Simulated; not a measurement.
# Mg2Sb2BaP6SiPt, PBE: a self-consistent calculation at fixed positions

Program: an electronic-structure code (development build), plane waves with its own PAW datasets. The cell is a stack of two films. It was generated, and needn't be a real material.

## Input

Lengths are in Å, energies in eV and positions fractional. Keys for the starting density, mixing and convergence are left out.

```yaml
crystal:
  lattice:
    - [4.850108, -0.020366, 0.003922]
    - [-0.032616, 7.678966, 0.002102]
    - [0.006785, 0.002272, 8.294941]
  atoms:
    - { symbol: Mg, position: [0.46513, 0.790016, 0.423154] }
    - { symbol: Mg, position: [0.430267, 0.561843, 0.105307] }
    - { symbol: Sb, position: [0.451607, 0.423094, 0.40858] }
    - { symbol: Sb, position: [0.470185, 0.897968, 0.081099] }
    - { symbol: Ba, position: [0.929878, 0.148574, 0.25294] }
    - { symbol: P, position: [0.106137, 0.454546, 0.872571] }
    - { symbol: P, position: [0.489463, 0.330698, 0.766337] }
    - { symbol: P, position: [0.482931, 0.625119, 0.738409] }
    - { symbol: P, position: [0.243045, 0.957148, 0.860944] }
    - { symbol: P, position: [0.010846, 0.306177, 0.630364] }
    - { symbol: P, position: [0.055511, 0.630308, 0.609417] }
    - { symbol: Si, position: [0.243844, 0.467784, 0.681422] }
    - { symbol: Pt, position: [0.761277, 0.949015, 0.686681] }
kpoints:
  mp_grid: { grid: [4, 3, 2], shift: [0.0, 0.0, 0.0] }
magnetization:
  spin_polarized: false
scf:
  occupations: { method: fermi_dirac, width: 0.0458 }
  lower_state_search: "off"
hamiltonian:
  pseudopotentials: { kind: paw }
  xc: pbe
basis:
  ecutwfc: 420
```

## Result

- Free energy: -40434.9296 eV per cell, -3110.3792 eV per atom (its zero depends on the PAW datasets)
- Energy extrapolated to zero smearing: -40434.9101 eV per cell
- Valence electrons: 112
- k-points at the start of the run: 14
- Spin: not polarised

Electrons near each atom are the smooth valence density's integral over a sphere (radii in Å: Mg 1.40, Sb 1.40, Ba 1.40, P 1.39, Si 1.40, Pt 1.40). The spheres may overlap, only waves up to 11 Å⁻¹ are summed, and the values aren't ionic charges.

| Atom | Electrons |
|---|---|
| Mg 1 | 8.88 |
| Mg 2 | 9.01 |
| Sb 3 | 13.27 |
| Sb 4 | 13.47 |
| Ba 5 | 7.36 |
| P 6 | 5.31 |
| P 7 | 5.22 |
| P 8 | 5.28 |
| P 9 | 4.46 |
| P 10 | 5.12 |
| P 11 | 5.20 |
| Si 12 | 8.24 |
| Pt 13 | 16.66 |

Long-wave Fourier components of the smooth valence density, as its integral over the cell times exp(-iG·r), in electrons:

| h k l | d, Å | Re | Im |
|---|---|---|---|
| 0 0 1 | 8.295 | -8.98 | 7.12 |
| 0 1 0 | 7.679 | 0.47 | 10.6 |
| 0 1 1 | 5.636 | 6.38 | 9.96 |
| 0 1 -1 | 5.633 | 9.71 | -0.28 |
| 1 0 0 | 4.850 | -29.7 | -3.99 |
| 1 0 1 | 4.190 | -11.7 | 8.37 |
| 1 0 -1 | 4.184 | 6.63 | -22.1 |
| 0 0 2 | 4.147 | -5.45 | -11.6 |
| 1 -1 0 | 4.116 | 6.98 | 36.9 |
| 1 1 0 | 4.085 | 8.06 | 4.20 |
| 0 2 0 | 3.839 | 19.7 | 22.5 |
| 1 -1 1 | 3.689 | -11.3 | -2.00 |
| 1 -1 -1 | 3.686 | -9.82 | -3.66 |
| 1 1 1 | 3.667 | -22.0 | -24.0 |

This state isn't known to be the ground state.
